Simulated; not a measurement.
# RhIrF6, r2SCAN with spin-orbit coupling: a self-consistent calculation at fixed positions

Program: an electronic-structure code (development build), plane waves with its own PAW datasets. The cell is a known structure type with other elements put in, then strained and with its atoms displaced. It was generated, and needn't be a real material.

## Input

Lengths are in Å, energies in eV and positions fractional. Keys for the starting density, mixing and convergence are left out.

```yaml
crystal:
  lattice:
    - [5.055262, 0.088735, -0.031363]
    - [-2.450784, 4.330038, 0.073353]
    - [-0.080938, -2.853189, 4.679546]
  atoms:
    - { symbol: Rh, position: [0.987008, 0.992485, 0.996823], spin: 1, spin_axis: [0.99983, 0.01755, -0.0062] }
    - { symbol: Ir, position: [0.494537, 0.009869, 0.498053], spin: 1, spin_axis: [0.99983, 0.01755, -0.0062] }
    - { symbol: F, position: [0.280094, 0.164646, 0.734267] }
    - { symbol: F, position: [0.559009, 0.826967, 0.725244] }
    - { symbol: F, position: [0.904097, 0.475104, 0.740895] }
    - { symbol: F, position: [0.732163, 0.852624, 0.277121] }
    - { symbol: F, position: [0.429265, 0.131585, 0.260629] }
    - { symbol: F, position: [0.117716, 0.550604, 0.282069] }
kpoints:
  mp_grid: { grid: [4, 5, 4], shift: [0.5, 0.5, 0.0] }
magnetization:
  noncollinear: true
  spin_orbit: true
scf:
  occupations: { method: fermi_dirac }
hamiltonian:
  pseudopotentials: { kind: paw_fr }
  xc: r2scan
basis:
  ecutwfc: 500
```

## Result

- Free energy: -23185.0576 eV per cell, -2898.1322 eV per atom (its zero depends on the PAW datasets)
- Energy extrapolated to zero smearing: -23184.9989 eV per cell
- Valence electrons: 76
- k-points at the start of the run: 80
- Spin: spinor wavefunctions
- Total spin moment of the cell: about (0.2, 0.0, 0.0) μB

Electrons near each atom are the smooth valence density's integral over a sphere (radii in Å: Rh 1.40, Ir 1.40, F 0.96). The spheres may overlap, only waves up to 11 Å⁻¹ are summed, and the values aren't ionic charges. The spin moments are the program's own, under a smooth weight round each atom that overlaps its neighbours', so an atom can show some of a neighbour's spin and they needn't add up to the total.

| Atom | Electrons | Spin moment (x, y, z), μB |
|---|---|---|
| Rh 1 | 15.73 | 0.81, 0.01, -0.01 |
| Ir 2 | 17.10 | -0.45, 0.00, 0.00 |
| F 3 | 6.78 | -0.05, 0.00, 0.00 |
| F 4 | 6.76 | -0.04, 0.00, 0.00 |
| F 5 | 6.71 | -0.01, 0.00, 0.00 |
| F 6 | 6.76 | -0.02, 0.00, 0.00 |
| F 7 | 6.88 | -0.11, 0.00, 0.00 |
| F 8 | 6.76 | -0.03, 0.00, 0.00 |

Long-wave Fourier components of the smooth valence density, as its integral over the cell times exp(-iG·r), in electrons:

| h k l | d, Å | Re | Im |
|---|---|---|---|
| 0 0 1 | 4.716 | -4.19 | 0.27 |
| 1 0 0 | 4.242 | -2.89 | -0.35 |
| 1 -1 0 | 4.151 | -3.88 | -0.45 |
| 0 1 -1 | 4.145 | -2.54 | 2.25 |
| 0 1 0 | 3.764 | 25.6 | 1.38 |
| 1 0 -1 | 3.759 | 24.3 | 1.05 |
| 1 -1 1 | 3.641 | 25.1 | 1.89 |
| 1 0 1 | 2.770 | 18.8 | 1.44 |
| 1 -1 -1 | 2.768 | 18.0 | -1.19 |
| 0 1 -2 | 2.714 | 17.9 | -0.42 |
| 1 1 -1 | 2.564 | 3.40 | 0.87 |
| 2 -1 0 | 2.526 | 3.14 | 2.65 |
| 1 -2 1 | 2.487 | 2.57 | 2.63 |
| 0 1 1 | 2.405 | 3.25 | -1.61 |

This state isn't known to be the ground state.
